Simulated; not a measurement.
# OsF2, PBE: a self-consistent calculation at fixed positions

Program: an electronic-structure code (development build), plane waves with its own PAW datasets. The cell is a known structure type with other elements put in, at an estimated volume. It was generated, and needn't be a real material.

## Input

Lengths are in Å, energies in eV and positions fractional. Keys for the starting density, mixing and convergence are left out.

```yaml
crystal:
  lattice:
    - [0.0, 2.59029243, 2.59029243]
    - [2.59029243, 0.0, 2.59029243]
    - [2.59029243, 2.59029243, 0.0]
  atoms:
    - { symbol: Os, position: [0.0, 0.0, 0.0], spin: 2, spin_axis: [1.0, 0.0, 0.0] }
    - { symbol: F, position: [0.25, 0.25, 0.25] }
    - { symbol: F, position: [0.75, 0.75, 0.75] }
kpoints:
  mp_grid: { grid: [6, 6, 6], shift: [0.0, 0.0, 0.0] }
magnetization:
  noncollinear: true
  spin_orbit: false
  spin_spiral: { q: [-0.313, 0.205, -0.198] }
scf:
  occupations: { method: fermi_dirac }
hamiltonian:
  pseudopotentials: { kind: paw }
  xc: pbe
basis:
  ecutwfc: 420
```

## Result

- Free energy: -12995.2094 eV per cell, -4331.7365 eV per atom (its zero depends on the PAW datasets)
- Energy extrapolated to zero smearing: -12995.1720 eV per cell
- Valence electrons: 30
- k-points at the start of the run: 112
- Spin: spinor wavefunctions

Electrons near each atom are the smooth valence density's integral over a sphere (radii in Å: Os 1.40, F 0.96). The spheres may overlap, only waves up to 11 Å⁻¹ are summed, and the values aren't ionic charges. The spin moments are the program's own, under a smooth weight round each atom that overlaps its neighbours', so an atom can show some of a neighbour's spin and they needn't add up to the total. Each is in the spiral's frame at its atom.

| Atom | Electrons | Spin moment (x, y, z), μB |
|---|---|---|
| Os 1 | 14.54 | 1.12, 0.00, 0.00 |
| F 2 | 6.71 | 0.08, -0.01, 0.00 |
| F 3 | 6.71 | 0.08, 0.01, 0.00 |

Long-wave Fourier components of the smooth valence density, as its integral over the cell times exp(-iG·r), in electrons:

| h k l | d, Å | Re | Im |
|---|---|---|---|
| 0 0 1 | 2.991 | 9.04 | 0.00 |
| 0 1 0 | 2.991 | 9.04 | 0.00 |
| 1 0 0 | 2.991 | 9.04 | 0.00 |
| 1 1 1 | 2.991 | 9.04 | 0.00 |
| 0 1 1 | 2.590 | -2.08 | 0.00 |
| 1 0 1 | 2.590 | -2.06 | 0.00 |
| 1 1 0 | 2.590 | -2.08 | 0.00 |
| 0 1 -1 | 1.832 | 11.5 | 0.00 |
| 1 0 -1 | 1.832 | 11.5 | 0.00 |
| 1 1 2 | 1.832 | 11.5 | 0.00 |
| 1 2 1 | 1.832 | 11.5 | 0.00 |
| 1 -1 0 | 1.832 | 11.5 | 0.00 |
| 2 1 1 | 1.832 | 11.5 | 0.00 |
| 0 1 2 | 1.562 | 3.01 | 0.00 |

This state isn't known to be the ground state.
